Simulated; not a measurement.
# TlO, r2SCAN with spin-orbit coupling: a self-consistent calculation at fixed positions

Program: an electronic-structure code (development build), plane waves with its own PAW datasets. The cell is a known structure type with other elements put in, then strained and with its atoms displaced. It was generated, and needn't be a real material.

## Input

Lengths are in Å, energies in eV and positions fractional. Keys for the starting density, mixing and convergence are left out.

```yaml
crystal:
  lattice:
    - [-0.055109, 2.735454, 2.745774]
    - [2.591842, 0.007224, 2.683442]
    - [2.578174, 2.659454, 0.020892]
  atoms:
    - { symbol: Tl, position: [0.996807, 0.99008, 0.039678] }
    - { symbol: O, position: [0.482264, 0.499862, 0.490975] }
kpoints:
  mp_grid: { grid: [6, 6, 6], shift: [0.0, 0.0, 0.5] }
magnetization:
  noncollinear: true
  spin_orbit: true
scf:
  occupations: { method: fermi_dirac }
hamiltonian:
  pseudopotentials: { kind: paw_fr }
  xc: r2scan
basis:
  ecutwfc: 500
```

## Result

- Free energy: -11992.3342 eV per cell, -5996.1671 eV per atom (its zero depends on the PAW datasets)
- Energy extrapolated to zero smearing: -11992.3173 eV per cell
- Valence electrons: 19
- k-points at the start of the run: 108
- Spin: spinor wavefunctions, with every site's spin moment under 0.01 μB

Electrons near each atom are the smooth valence density's integral over a sphere (radii in Å: Tl 1.40, O 0.95). The spheres may overlap, only waves up to 11 Å⁻¹ are summed, and the values aren't ionic charges.

| Atom | Electrons |
|---|---|
| Tl 1 | 11.07 |
| O 2 | 5.43 |

Long-wave Fourier components of the smooth valence density, as its integral over the cell times exp(-iG·r), in electrons:

| h k l | d, Å | Re | Im |
|---|---|---|---|
| 1 0 0 | 3.156 | 2.66 | -0.36 |
| 1 1 1 | 3.069 | 2.50 | -1.92 |
| 0 1 0 | 3.061 | 2.51 | 0.43 |
| 0 0 1 | 3.040 | 2.29 | -1.96 |
| 1 1 0 | 2.703 | 10.2 | 0.97 |
| 1 0 1 | 2.692 | 10.0 | -0.69 |
| 0 1 1 | 2.612 | 9.81 | -0.85 |
| 2 1 1 | 1.937 | 6.28 | 0.24 |
| 1 -1 0 | 1.899 | 6.18 | 0.15 |
| 1 0 -1 | 1.892 | 6.04 | 1.07 |
| 0 1 -1 | 1.879 | 5.90 | 0.90 |
| 1 2 1 | 1.864 | 5.93 | 0.09 |
| 1 1 2 | 1.851 | 5.56 | -0.76 |
| 2 1 0 | 1.649 | 0.49 | -0.20 |

This state isn't known to be the ground state.
